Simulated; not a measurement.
# Li4Se2O8, PBE: a self-consistent calculation at fixed positions

Program: an electronic-structure code (development build), plane waves with its own PAW datasets. The cell is a known structure type with other elements put in, then strained and with its atoms displaced. It was generated, and needn't be a real material.

## Input

Lengths are in Å, energies in eV and positions fractional. Keys for the starting density, mixing and convergence are left out.

```yaml
crystal:
  lattice:
    - [2.740871, 4.076936, -0.0118]
    - [2.748319, -4.081955, -0.0043]
    - [0.018161, 0.0057, -6.154166]
  atoms:
    - { symbol: Li, position: [0.482874, 0.488754, 0.999295] }
    - { symbol: Li, position: [0.491658, 0.501452, 0.499184] }
    - { symbol: Li, position: [0.190146, 0.8039, 0.746561] }
    - { symbol: Li, position: [0.795611, 0.185787, 0.245329] }
    - { symbol: Se, position: [0.851527, 0.135706, 0.745262] }
    - { symbol: Se, position: [0.145839, 0.869529, 0.255573] }
    - { symbol: O, position: [0.244237, 0.752366, 0.441987] }
    - { symbol: O, position: [0.7479, 0.239097, 0.943957] }
    - { symbol: O, position: [0.753471, 0.243582, 0.558772] }
    - { symbol: O, position: [0.248921, 0.757747, 0.050739] }
    - { symbol: O, position: [0.741551, 0.807024, 0.740407] }
    - { symbol: O, position: [0.256554, 0.183397, 0.246648] }
    - { symbol: O, position: [0.808945, 0.741359, 0.23939] }
    - { symbol: O, position: [0.187546, 0.254239, 0.760482] }
kpoints:
  mp_grid: { grid: [4, 4, 3], shift: [0.5, 0.5, 0.0] }
magnetization:
  spin_polarized: false
scf:
  occupations: { method: fermi_dirac }
  lower_state_search: "off"
hamiltonian:
  pseudopotentials: { kind: paw }
  xc: pbe
basis:
  ecutwfc: 420
```

## Result

- Free energy: -16288.0908 eV per cell, -1163.4351 eV per atom (its zero depends on the PAW datasets)
- Energy extrapolated to zero smearing: -16288.0908 eV per cell
- Valence electrons: 92
- k-points at the start of the run: 24
- Spin: not polarised

Electrons near each atom are the smooth valence density's integral over a sphere (radii in Å: Li 1.40, Se 1.40, O 0.95). The spheres may overlap, only waves up to 11 Å⁻¹ are summed, and the values aren't ionic charges.

| Atom | Electrons |
|---|---|
| Li 1 | 3.09 |
| Li 2 | 3.01 |
| Li 3 | 3.30 |
| Li 4 | 3.23 |
| Se 5 | 21.59 |
| Se 6 | 21.55 |
| O 7 | 6.22 |
| O 8 | 6.14 |
| O 9 | 6.28 |
| O 10 | 6.05 |
| O 11 | 6.09 |
| O 12 | 6.25 |
| O 13 | 6.02 |
| O 14 | 6.03 |

Long-wave Fourier components of the smooth valence density, as its integral over the cell times exp(-iG·r), in electrons:

| h k l | d, Å | Re | Im |
|---|---|---|---|
| 0 0 1 | 6.154 | -0.14 | 0.22 |
| 0 1 0 | 4.558 | 18.9 | -0.19 |
| 1 0 0 | 4.551 | 16.2 | -0.11 |
| 1 -1 0 | 4.079 | -5.51 | -0.14 |
| 0 1 1 | 3.670 | 21.0 | -1.07 |
| 1 0 1 | 3.669 | -23.0 | -0.43 |
| 0 1 -1 | 3.656 | -21.5 | -0.17 |
| 1 0 -1 | 3.649 | 21.9 | -0.45 |
| 1 -1 1 | 3.403 | -27.6 | -0.72 |
| 1 -1 -1 | 3.397 | 28.3 | 0.43 |
| 0 0 2 | 3.077 | -25.3 | -0.60 |
| 1 1 0 | 2.745 | 27.8 | 0.36 |
| 1 0 2 | 2.556 | -15.7 | -0.58 |
| 0 1 2 | 2.555 | -19.6 | -0.05 |

This state isn't known to be the ground state.
